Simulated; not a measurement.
# Pd4Th4, PBEsol: a self-consistent calculation at fixed positions

Program: an electronic-structure code (development build), plane waves with its own PAW datasets. The cell is strained, with displaced atoms. It was generated, and needn't be a real material.

## Input

Lengths are in Å, energies in eV and positions fractional. Keys for the starting density, mixing and convergence are left out.

```yaml
crystal:
  lattice:
    - [7.115659, -0.002324, 0.000214]
    - [-0.001465, 4.487114, 0.001002]
    - [0.000173, 0.001283, 5.749442]
  atoms:
    - { symbol: Pd, position: [0.04016, 0.19223, 0.641718] }
    - { symbol: Pd, position: [0.467913, 0.794522, 0.117814] }
    - { symbol: Pd, position: [0.475398, 0.230331, 0.880834] }
    - { symbol: Pd, position: [0.921069, 0.80449, 0.384858] }
    - { symbol: Th, position: [0.154081, 0.234582, 0.117362] }
    - { symbol: Th, position: [0.358801, 0.795632, 0.602129] }
    - { symbol: Th, position: [0.663078, 0.285543, 0.316587] }
    - { symbol: Th, position: [0.83748, 0.764438, 0.822196] }
kpoints:
  mp_grid: { grid: [3, 4, 3], shift: [0.5, 0.0, 0.5] }
magnetization:
  spin_polarized: false
scf:
  occupations: { method: fermi_dirac }
  lower_state_search: "off"
hamiltonian:
  pseudopotentials: { kind: paw }
  xc: pbesol
basis:
  ecutwfc: 420
```

## Result

- Free energy: -79854.1800 eV per cell, -9981.7725 eV per atom (its zero depends on the PAW datasets)
- Energy extrapolated to zero smearing: -79854.0607 eV per cell
- Valence electrons: 120
- k-points at the start of the run: 19
- Spin: not polarised

Electrons near each atom are the smooth valence density's integral over a sphere (radii in Å: Pd 1.40, Th 1.40). The spheres may overlap, only waves up to 11 Å⁻¹ are summed, and the values aren't ionic charges.

| Atom | Electrons |
|---|---|
| Pd 1 | 17.67 |
| Pd 2 | 17.69 |
| Pd 3 | 17.75 |
| Pd 4 | 17.67 |
| Th 5 | 8.67 |
| Th 6 | 8.67 |
| Th 7 | 8.68 |
| Th 8 | 8.72 |

Long-wave Fourier components of the smooth valence density, as the integral over the cell of the density times exp(-iG·r), in electrons:

| h k l | d, Å | Re | Im |
|---|---|---|---|
| 1 0 0 | 7.116 | -2.58 | -1.07 |
| 0 0 1 | 5.749 | 1.22 | 1.18 |
| 0 1 0 | 4.487 | 17.8 | -0.46 |
| 1 0 1 | 4.472 | -23.8 | -2.87 |
| 1 0 -1 | 4.472 | -36.8 | -10.2 |
| 1 -1 0 | 3.797 | 12.9 | -1.06 |
| 1 1 0 | 3.794 | -5.68 | -3.67 |
| 2 0 0 | 3.558 | 35.6 | 14.1 |
| 0 1 1 | 3.538 | 17.0 | -3.89 |
| 0 1 -1 | 3.537 | -21.9 | -6.64 |
| 1 -1 -1 | 3.169 | -8.16 | -5.42 |
| 1 -1 1 | 3.168 | -4.49 | 4.44 |
| 1 1 1 | 3.167 | -9.57 | -2.94 |
| 1 1 -1 | 3.166 | -10.4 | 1.99 |

This state isn't known to be the ground state.
